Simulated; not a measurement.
# C4N2OH3, r2SCAN: a self-consistent calculation at fixed positions

Program: an electronic-structure code (development build), plane waves with its own PAW datasets. The system is an isolated atom, molecule or cluster in a periodic box.

## Input

Lengths are in Å, energies in eV and positions fractional. Keys for the starting density, mixing and convergence are left out.

```yaml
crystal:
  lattice:
    - [13.953169, 0.0, 0.0]
    - [0.0, 10.710908, 0.0]
    - [0.0, 0.0, 13.095608]
  atoms:
    - { symbol: C, position: [0.523884974, 0.556248774, 0.630179297], spin: 1.0 }
    - { symbol: C, position: [0.618074288, 0.474667296, 0.589711703], spin: 0.0 }
    - { symbol: "N", position: [0.618711141, 0.445548632, 0.492289174], spin: 0.0 }
    - { symbol: C, position: [0.555739738, 0.471821514, 0.421994736], spin: 0.0 }
    - { symbol: C, position: [0.461229507, 0.533260171, 0.468143753], spin: 0.0 }
    - { symbol: "N", position: [0.45317888, 0.563032025, 0.559354263], spin: 0.0 }
    - { symbol: O, position: [0.392277342, 0.545880654, 0.394259934], spin: 0.0 }
    - { symbol: H, position: [0.669476592, 0.474502428, 0.648970252], spin: 0.0 }
    - { symbol: H, position: [0.56496198, 0.436967975, 0.351029748], spin: 0.0 }
    - { symbol: H, position: [0.330523408, 0.518259316, 0.421245219], spin: 0.0 }
kpoints:
  mp_grid: { grid: [1, 1, 1], shift: [0.0, 0.0, 0.0] }
magnetization:
  spin_polarized: true
scf:
  occupations: { method: fermi_dirac }
hamiltonian:
  pseudopotentials: { kind: paw }
  xc: r2scan
basis:
  ecutwfc: 500
```

## Result

- Free energy: -2386.4659 eV per cell, -238.6466 eV per atom (its zero depends on the PAW datasets)
- Energy extrapolated to zero smearing: -2386.4657 eV per cell
- Valence electrons: 35
- k-points at the start of the run: 1
- Spin: collinear
- Total spin moment of the cell: about 1.0 μB

Electrons near each atom are the smooth valence density's integral over a sphere (radii in Å: C 1.06, N 1.02, O 0.95, H 0.66). The spheres may overlap, only waves up to 11 Å⁻¹ are summed, and the values aren't ionic charges. The spin moments are the program's own, from other spheres that don't overlap.

| Atom | Electrons | Spin moment, μB |
|---|---|---|
| C 1 | 4.01 | 0.21 |
| C 2 | 4.54 | 0.02 |
| N 3 | 5.54 | 0.08 |
| C 4 | 4.73 | -0.01 |
| C 5 | 5.10 | 0.03 |
| N 6 | 5.63 | 0.05 |
| O 7 | 6.01 | 0.00 |
| H 8 | 0.90 | 0.00 |
| H 9 | 0.97 | 0.01 |
| H 10 | 1.02 | 0.00 |

Long-wave Fourier components of the smooth valence density, as its integral over the cell times exp(-iG·r), in electrons:

| h k l | d, Å | Re | Im |
|---|---|---|---|
| 1 0 0 | 13.953 | -28.9 | 2.23 |
| 0 0 1 | 13.096 | -29.2 | -0.17 |
| 0 1 0 | 10.711 | -32.1 | 2.43 |
| 1 0 1 | 9.549 | 20.5 | -2.04 |
| 1 0 -1 | 9.549 | 27.8 | -1.93 |
| 1 1 0 | 8.496 | 30.2 | -4.63 |
| 1 -1 0 | 8.496 | 22.8 | 0.50 |
| 0 1 1 | 8.291 | 26.2 | -1.45 |
| 0 1 -1 | 8.291 | 27.5 | -2.08 |
| 1 1 1 | 7.128 | -21.1 | 3.04 |
| 1 1 -1 | 7.128 | -29.7 | 4.50 |
| 1 -1 1 | 7.128 | -16.4 | 0.40 |
| 1 -1 -1 | 7.128 | -21.5 | -0.62 |
| 2 0 0 | 6.977 | 14.8 | -2.37 |

This state isn't known to be the ground state.
